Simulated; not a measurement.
# Bi2O2Br2, PBE: a self-consistent calculation at fixed positions

Program: an electronic-structure code (development build), plane waves with its own PAW datasets. The cell matches entry 1010421 of the Crystallography Open Database, at 1.007 times its volume per atom.

## Input

Lengths are in Å, energies in eV and positions fractional. Keys for the starting density, mixing and convergence are left out.

```yaml
crystal:
  lattice:
    - [3.929268, 0.0, 0.0]
    - [0.0, 3.929268, 0.0]
    - [0.0, 0.0, 8.129175]
  atoms:
    - { symbol: Bi, position: [0.0, 0.5, 0.153] }
    - { symbol: Bi, position: [0.5, 0.0, 0.847] }
    - { symbol: O, position: [0.0, 0.0, 0.0] }
    - { symbol: O, position: [0.5, 0.5, 0.0] }
    - { symbol: Br, position: [0.0, 0.5, 0.65] }
    - { symbol: Br, position: [0.5, 0.0, 0.35] }
kpoints:
  mp_grid: { grid: [5, 5, 3], shift: [0.5, 0.5, 0.0] }
magnetization:
  spin_polarized: false
scf:
  occupations: { method: fermi_dirac }
  lower_state_search: "off"
hamiltonian:
  pseudopotentials: { kind: paw }
  xc: pbe
basis:
  ecutwfc: 420
```

## Result

- Free energy: -31496.0287 eV per cell, -5249.3381 eV per atom (its zero depends on the PAW datasets)
- Energy extrapolated to zero smearing: -31496.0287 eV per cell
- Valence electrons: 56
- k-points at the start of the run: 12
- Spin: not polarised

Electrons near each atom are the smooth valence density's integral over a sphere (radii in Å: Bi 1.40, O 0.95, Br 1.40). The spheres may overlap, only waves up to 11 Å⁻¹ are summed, and the values aren't ionic charges.

| Atom | Electrons |
|---|---|
| Bi 1 | 12.61 |
| Bi 2 | 12.61 |
| O 3 | 5.65 |
| O 4 | 5.65 |
| Br 5 | 6.06 |
| Br 6 | 6.06 |

Long-wave Fourier components of the smooth valence density, as its integral over the cell times exp(-iG·r), in electrons:

| h k l | d, Å | Re | Im |
|---|---|---|---|
| 0 0 1 | 8.129 | 19.5 | 0.00 |
| 0 0 2 | 4.065 | 0.61 | 0.00 |
| 0 1 1 | 3.538 | 0.00 | 8.86 |
| 0 1 -1 | 3.538 | 0.00 | -8.86 |
| 1 0 1 | 3.538 | 0.00 | -8.86 |
| 1 0 -1 | 3.538 | 0.00 | 8.86 |
| 0 1 2 | 2.825 | 0.00 | 18.6 |
| 0 1 -2 | 2.825 | 0.00 | -18.6 |
| 1 0 2 | 2.825 | 0.00 | -18.6 |
| 1 0 -2 | 2.825 | 0.00 | 18.6 |
| 1 1 0 | 2.778 | -10.7 | 0.00 |
| 1 -1 0 | 2.778 | -10.7 | 0.00 |
| 0 0 3 | 2.710 | -0.86 | 0.00 |
| 1 1 1 | 2.629 | 2.97 | 0.00 |

This state isn't known to be the ground state.
